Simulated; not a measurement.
# Al2K2F8, PBE: a self-consistent calculation at fixed positions

Program: an electronic-structure code (development build), plane waves with its own PAW datasets. The cell is a slab in vacuum. It was generated, and needn't be a real material.

## Input

Lengths are in Å, energies in eV and positions fractional. Keys for the starting density, mixing and convergence are left out.

```yaml
crystal:
  lattice:
    - [5.167658, 0.0, 0.0]
    - [0.106136, -6.259386, 0.0]
    - [0.0, 0.0, 21.59725918]
  atoms:
    - { symbol: Al, position: [0.991533, 0.016066, 0.56570024] }
    - { symbol: Al, position: [0.495806, 0.01161, 0.44063314] }
    - { symbol: K, position: [0.499469, 0.505225, 0.5652825] }
    - { symbol: K, position: [0.021923, 0.500231, 0.44488412] }
    - { symbol: F, position: [0.288512, 0.996244, 0.60643154] }
    - { symbol: F, position: [0.787168, 0.994475, 0.39356846] }
    - { symbol: F, position: [0.708371, 0.993797, 0.50956047] }
    - { symbol: F, position: [0.218959, 0.984768, 0.49213125] }
    - { symbol: F, position: [0.02491, 0.297363, 0.5608258] }
    - { symbol: F, position: [0.491522, 0.721603, 0.43914338] }
    - { symbol: F, position: [0.000248, 0.714857, 0.56247033] }
    - { symbol: F, position: [0.500057, 0.269537, 0.43812483] }
kpoints:
  mp_grid: { grid: [4, 3, 1], shift: [0.5, 0.0, 0.0] }
magnetization:
  spin_polarized: false
scf:
  occupations: { method: gaussian, width: 0.1432 }
  lower_state_search: "off"
hamiltonian:
  pseudopotentials: { kind: paw }
  xc: pbe
efield:
  axis: 3
  dipole_correction: true
basis:
  ecutwfc: 420
```

## Result

- Free energy: -10631.5301 eV per cell, -885.9608 eV per atom (its zero depends on the PAW datasets)
- Energy extrapolated to zero smearing: -10631.5301 eV per cell
- Valence electrons: 80
- k-points at the start of the run: 6
- Spin: not polarised

Electrons near each atom are the smooth valence density's integral over a sphere (radii in Å: Al 1.40, K 1.40, F 0.96). The spheres may overlap, only waves up to 11 Å⁻¹ are summed, and the values aren't ionic charges.

| Atom | Electrons |
|---|---|
| Al 1 | 3.53 |
| Al 2 | 4.68 |
| K 3 | 7.78 |
| K 4 | 7.78 |
| F 5 | 6.73 |
| F 6 | 6.72 |
| F 7 | 6.78 |
| F 8 | 6.78 |
| F 9 | 6.74 |
| F 10 | 6.73 |
| F 11 | 6.71 |
| F 12 | 6.80 |

Long-wave Fourier components of the smooth valence density, as the integral over the cell of the density times exp(-iG·r), in electrons:

| h k l | d, Å | Re | Im |
|---|---|---|---|
| 0 0 1 | 21.597 | -72.5 | 0.66 |
| 0 0 2 | 10.799 | 52.6 | -1.02 |
| 0 0 3 | 7.199 | -26.7 | 0.92 |
| 0 1 0 | 6.259 | 10.0 | 1.47 |
| 0 1 1 | 6.012 | -8.38 | -2.23 |
| 0 1 -1 | 6.012 | -8.01 | -0.46 |
| 0 1 2 | 5.415 | 4.31 | 2.52 |
| 0 1 -2 | 5.415 | 3.67 | -0.45 |
| 0 0 4 | 5.399 | 2.61 | -0.37 |
| 1 0 0 | 5.167 | -0.63 | -2.46 |
| 1 0 1 | 5.025 | 7.89 | 6.01 |
| 1 0 -1 | 5.025 | -6.94 | -1.43 |
| 0 1 3 | 4.724 | -0.71 | -2.25 |
| 0 1 -3 | 4.724 | 0.00 | 0.95 |

This state isn't known to be the ground state.
